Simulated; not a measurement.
# YOs2Si2, PBE: a self-consistent calculation at fixed positions

Program: an electronic-structure code (development build), plane waves with its own PAW datasets. The cell is strained, with displaced atoms. It was generated, and needn't be a real material.

## Input

Lengths are in Å, energies in eV and positions fractional. Keys for the starting density, mixing and convergence are left out.

```yaml
crystal:
  lattice:
    - [-0.040335, 4.241232, -0.008761]
    - [4.178272, -0.040335, 0.085902]
    - [1.968318, 2.110713, -4.9722]
  atoms:
    - { symbol: "Y", position: [0.028484, 0.013948, 0.007699] }
    - { symbol: Os, position: [0.788983, 0.23714, 0.527725], spin: 2, spin_axis: [0.95085, -0.23206, -0.205] }
    - { symbol: Os, position: [0.278333, 0.767449, 0.457836], spin: 2, spin_axis: [-0.16236, -0.8011, 0.57608] }
    - { symbol: Si, position: [0.340127, 0.394516, 0.297595] }
    - { symbol: Si, position: [0.623847, 0.633455, 0.736085] }
kpoints:
  mp_grid: { grid: [5, 5, 4], shift: [0.0, 0.0, 0.5] }
magnetization:
  noncollinear: true
  spin_orbit: false
scf:
  occupations: { method: fermi_dirac, width: 0.0437 }
hamiltonian:
  pseudopotentials: { kind: paw }
  xc: pbe
basis:
  ecutwfc: 420
```

## Result

- Free energy: -27890.8537 eV per cell, -5578.1707 eV per atom (its zero depends on the PAW datasets)
- Energy extrapolated to zero smearing: -27890.8454 eV per cell
- Valence electrons: 51
- k-points at the start of the run: 50
- Spin: spinor wavefunctions, with every site's spin moment under 0.01 μB

Electrons near each atom are the smooth valence density's integral over a sphere (radii in Å: Y 1.40, Os 1.40, Si 1.40). The spheres may overlap, only waves up to 11 Å⁻¹ are summed, and the values aren't ionic charges.

| Atom | Electrons |
|---|---|
| Y 1 | 8.80 |
| Os 2 | 15.20 |
| Os 3 | 15.26 |
| Si 4 | 4.72 |
| Si 5 | 3.87 |

Long-wave Fourier components of the smooth valence density, as its integral over the cell times exp(-iG·r), in electrons:

| h k l | d, Å | Re | Im |
|---|---|---|---|
| 0 0 1 | 5.008 | -18.2 | -1.47 |
| 0 1 0 | 3.910 | 6.17 | -0.39 |
| 1 0 1 | 3.910 | -1.56 | -0.59 |
| 1 0 0 | 3.900 | 5.00 | -1.66 |
| 0 1 1 | 3.799 | 7.55 | -0.44 |
| 1 -1 0 | 3.004 | -10.5 | 3.65 |
| 1 1 1 | 2.947 | -10.5 | 1.44 |
| 0 1 -1 | 2.661 | 0.80 | 0.11 |
| 1 0 2 | 2.628 | 12.6 | -2.20 |
| 1 0 -1 | 2.619 | 8.33 | -1.02 |
| 1 -1 1 | 2.613 | 18.7 | -2.88 |
| 1 1 0 | 2.570 | 18.7 | -4.51 |
| 0 1 2 | 2.557 | 0.17 | -1.57 |
| 1 -1 -1 | 2.541 | 18.2 | -3.97 |

This state isn't known to be the ground state.
